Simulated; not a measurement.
# ZrTe, a composed functional: a self-consistent calculation at fixed positions

Program: an electronic-structure code (development build), plane waves with its own PAW datasets. The cell is a known structure type with other elements put in, at an estimated volume, with no exact symmetry. It was generated, and needn't be a real material.

## Input

Lengths are in Å, energies in eV and positions fractional. Keys for the starting density, mixing and convergence are left out.

```yaml
crystal:
  lattice:
    - [-0.03906137, 2.90409045, 2.87602934]
    - [2.90831328, -0.04489758, 2.88186656]
    - [2.88186555, 2.88347893, -0.01844985]
  atoms:
    - { symbol: Zr, position: [0.463541, 0.542781, 0.499134] }
    - { symbol: Te, position: [0.01706, 0.983623, 0.012788] }
kpoints:
  mp_grid: { grid: [5, 5, 5], shift: [0.0, 0.0, 0.5] }
magnetization:
  spin_polarized: false
scf:
  occupations: { method: gaussian, width: 0.0535 }
  lower_state_search: "off"
hamiltonian:
  pseudopotentials: { kind: paw }
  xc:
    exchange: { pbe: { weight: 1.0, kappa: 1.242, mu: 0.2291 } }
    correlation: { pbe: { weight: 1.0, beta: 0.0546 } }
basis:
  ecutwfc: 420
```

## Result

- Free energy: -11200.5666 eV per cell, -5600.2833 eV per atom (its zero depends on the PAW datasets)
- Energy extrapolated to zero smearing: -11200.5644 eV per cell
- Valence electrons: 28
- k-points at the start of the run: 63
- Spin: not polarised

Electrons near each atom are the smooth valence density's integral over a sphere (radii in Å: Zr 1.40, Te 1.40). The spheres may overlap, only waves up to 11 Å⁻¹ are summed, and the values aren't ionic charges.

| Atom | Electrons |
|---|---|
| Zr 1 | 10.11 |
| Te 2 | 14.40 |

Long-wave Fourier components of the smooth valence density, as the integral over the cell of the density times exp(-iG·r), in electrons:

| h k l | d, Å | Re | Im |
|---|---|---|---|
| 0 1 0 | 3.385 | 3.83 | 2.92 |
| 1 0 0 | 3.376 | 3.75 | -2.69 |
| 0 0 1 | 3.345 | 3.61 | -0.88 |
| 1 1 1 | 3.317 | 3.59 | -0.65 |
| 1 0 1 | 2.916 | 14.5 | -0.35 |
| 0 1 1 | 2.914 | 14.6 | -1.30 |
| 1 1 0 | 2.888 | 14.7 | -0.27 |
| 1 -1 0 | 2.085 | 9.22 | 0.32 |
| 0 1 -1 | 2.061 | 9.35 | 0.23 |
| 1 0 -1 | 2.056 | 9.48 | 0.57 |
| 1 2 1 | 2.047 | 9.36 | -0.88 |
| 2 1 1 | 2.043 | 9.30 | -0.54 |
| 1 1 2 | 2.038 | 9.33 | -1.10 |
| 1 -1 1 | 1.771 | 2.65 | -2.57 |

This state isn't known to be the ground state.
